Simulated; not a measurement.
# Nb4Ni4Si4, PBE: a self-consistent calculation at fixed positions

Program: an electronic-structure code (development build), plane waves with its own PAW datasets. The cell is a known structure type with other elements put in, then strained and with its atoms displaced. It was generated, and needn't be a real material.

## Input

Lengths are in Å, energies in eV and positions fractional. Keys for the starting density, mixing and convergence are left out.

```yaml
crystal:
  lattice:
    - [6.214021, -0.008654, -0.006187]
    - [-0.005168, 3.698453, 0.004333]
    - [-0.007076, 0.008298, 7.061225]
  atoms:
    - { symbol: Nb, position: [0.018027, 0.247331, 0.684717] }
    - { symbol: Nb, position: [0.48337, 0.744177, 0.174445] }
    - { symbol: Nb, position: [0.515419, 0.24786, 0.820529] }
    - { symbol: Nb, position: [0.98451, 0.754764, 0.324321] }
    - { symbol: Ni, position: [0.157297, 0.248297, 0.068842] }
    - { symbol: Ni, position: [0.338898, 0.761526, 0.565132] }
    - { symbol: Ni, position: [0.661189, 0.245744, 0.43306] }
    - { symbol: Ni, position: [0.84656, 0.741189, 0.927897] }
    - { symbol: Si, position: [0.278495, 0.249336, 0.378459] }
    - { symbol: Si, position: [0.224921, 0.749081, 0.882703] }
    - { symbol: Si, position: [0.779648, 0.241371, 0.114363] }
    - { symbol: Si, position: [0.718903, 0.745461, 0.620429] }
kpoints:
  mp_grid: { grid: [3, 5, 3], shift: [0.0, 0.0, 0.5] }
magnetization:
  spin_polarized: false
scf:
  occupations: { method: fermi_dirac }
  lower_state_search: "off"
hamiltonian:
  pseudopotentials: { kind: paw }
  xc: pbe
basis:
  ecutwfc: 420
```

## Result

- Free energy: -44120.0598 eV per cell, -3676.6716 eV per atom (its zero depends on the PAW datasets)
- Energy extrapolated to zero smearing: -44119.9296 eV per cell
- Valence electrons: 140
- k-points at the start of the run: 23
- Spin: not polarised

Electrons near each atom are the smooth valence density's integral over a sphere (radii in Å: Nb 1.40, Ni 1.38, Si 1.40). The spheres may overlap, only waves up to 11 Å⁻¹ are summed, and the values aren't ionic charges.

| Atom | Electrons |
|---|---|
| Nb 1 | 11.37 |
| Nb 2 | 11.37 |
| Nb 3 | 11.39 |
| Nb 4 | 11.37 |
| Ni 5 | 18.20 |
| Ni 6 | 18.16 |
| Ni 7 | 18.13 |
| Ni 8 | 18.20 |
| Si 9 | 4.00 |
| Si 10 | 4.03 |
| Si 11 | 3.97 |
| Si 12 | 4.00 |

Long-wave Fourier components of the smooth valence density, as its integral over the cell times exp(-iG·r), in electrons:

| h k l | d, Å | Re | Im |
|---|---|---|---|
| 0 0 1 | 7.061 | 0.17 | 0.60 |
| 1 0 0 | 6.214 | 0.91 | -0.51 |
| 1 0 -1 | 4.670 | 16.3 | -0.69 |
| 1 0 1 | 4.660 | 15.5 | 0.11 |
| 0 1 0 | 3.698 | 1.06 | -0.06 |
| 0 0 2 | 3.531 | 19.0 | 0.89 |
| 0 1 1 | 3.279 | -2.57 | -0.37 |
| 0 1 -1 | 3.273 | -1.45 | -0.38 |
| 1 -1 0 | 3.182 | -1.05 | -1.48 |
| 1 1 0 | 3.174 | -0.09 | -0.98 |
| 2 0 0 | 3.107 | 0.40 | 0.17 |
| 1 0 -2 | 3.072 | 32.0 | -1.55 |
| 1 0 2 | 3.067 | -33.0 | 0.59 |
| 1 -1 -1 | 2.904 | 35.7 | 0.59 |

This state isn't known to be the ground state.
